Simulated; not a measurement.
# BiKS2, PBE: a self-consistent calculation at fixed positions

Program: an electronic-structure code (development build), plane waves with its own PAW datasets. The cell is strained, with displaced atoms. It was generated, and needn't be a real material.

## Input

Lengths are in Å, energies in eV and positions fractional. Keys for the starting density, mixing and convergence are left out.

```yaml
crystal:
  lattice:
    - [2.047959, 3.518421, 0.051455]
    - [-2.057159, 3.523733, 0.044004]
    - [0.016354, -2.249093, 7.206822]
  atoms:
    - { symbol: Bi, position: [0.00228, 0.000783, 0.97807] }
    - { symbol: K, position: [0.549691, 0.472638, 0.495061] }
    - { symbol: S, position: [0.690219, 0.751219, 0.214363] }
    - { symbol: S, position: [0.270411, 0.24993, 0.779044] }
kpoints:
  mp_grid: { grid: [5, 5, 3], shift: [0.0, 0.0, 0.0] }
magnetization:
  spin_polarized: false
scf:
  occupations: { method: fermi_dirac }
  lower_state_search: "off"
hamiltonian:
  pseudopotentials: { kind: paw }
  xc: pbe
basis:
  ecutwfc: 420
```

## Result

- Free energy: -15741.4400 eV per cell, -3935.3600 eV per atom (its zero depends on the PAW datasets)
- Energy extrapolated to zero smearing: -15741.4400 eV per cell
- Valence electrons: 36
- k-points at the start of the run: 38
- Spin: not polarised

Electrons near each atom are the smooth valence density's integral over a sphere (radii in Å: Bi 1.40, K 1.40, S 1.32). The spheres may overlap, only waves up to 11 Å⁻¹ are summed, and the values aren't ionic charges.

| Atom | Electrons |
|---|---|
| Bi 1 | 12.63 |
| K 2 | 7.89 |
| S 3 | 5.26 |
| S 4 | 5.34 |

Long-wave Fourier components of the smooth valence density, as the integral over the cell of the density times exp(-iG·r), in electrons:

| h k l | d, Å | Re | Im |
|---|---|---|---|
| 0 0 1 | 7.237 | 7.20 | 1.53 |
| 0 0 2 | 3.618 | 8.32 | 2.60 |
| 0 1 0 | 3.510 | 3.43 | -1.03 |
| 1 0 0 | 3.505 | 1.91 | 1.45 |
| 1 1 -1 | 3.460 | 3.53 | -0.35 |
| 1 1 0 | 3.375 | 8.13 | -1.70 |
| 0 1 -1 | 3.364 | 7.92 | -0.30 |
| 1 0 -1 | 3.351 | 7.54 | -3.84 |
| 1 0 1 | 2.990 | 17.3 | 0.28 |
| 0 1 1 | 2.986 | 17.9 | 2.14 |
| 1 1 -2 | 2.917 | 17.1 | -2.78 |
| 1 1 1 | 2.771 | 0.54 | 1.09 |
| 0 1 -2 | 2.735 | 0.47 | -2.39 |
| 1 0 -2 | 2.722 | 1.80 | -0.38 |

This state isn't known to be the ground state.
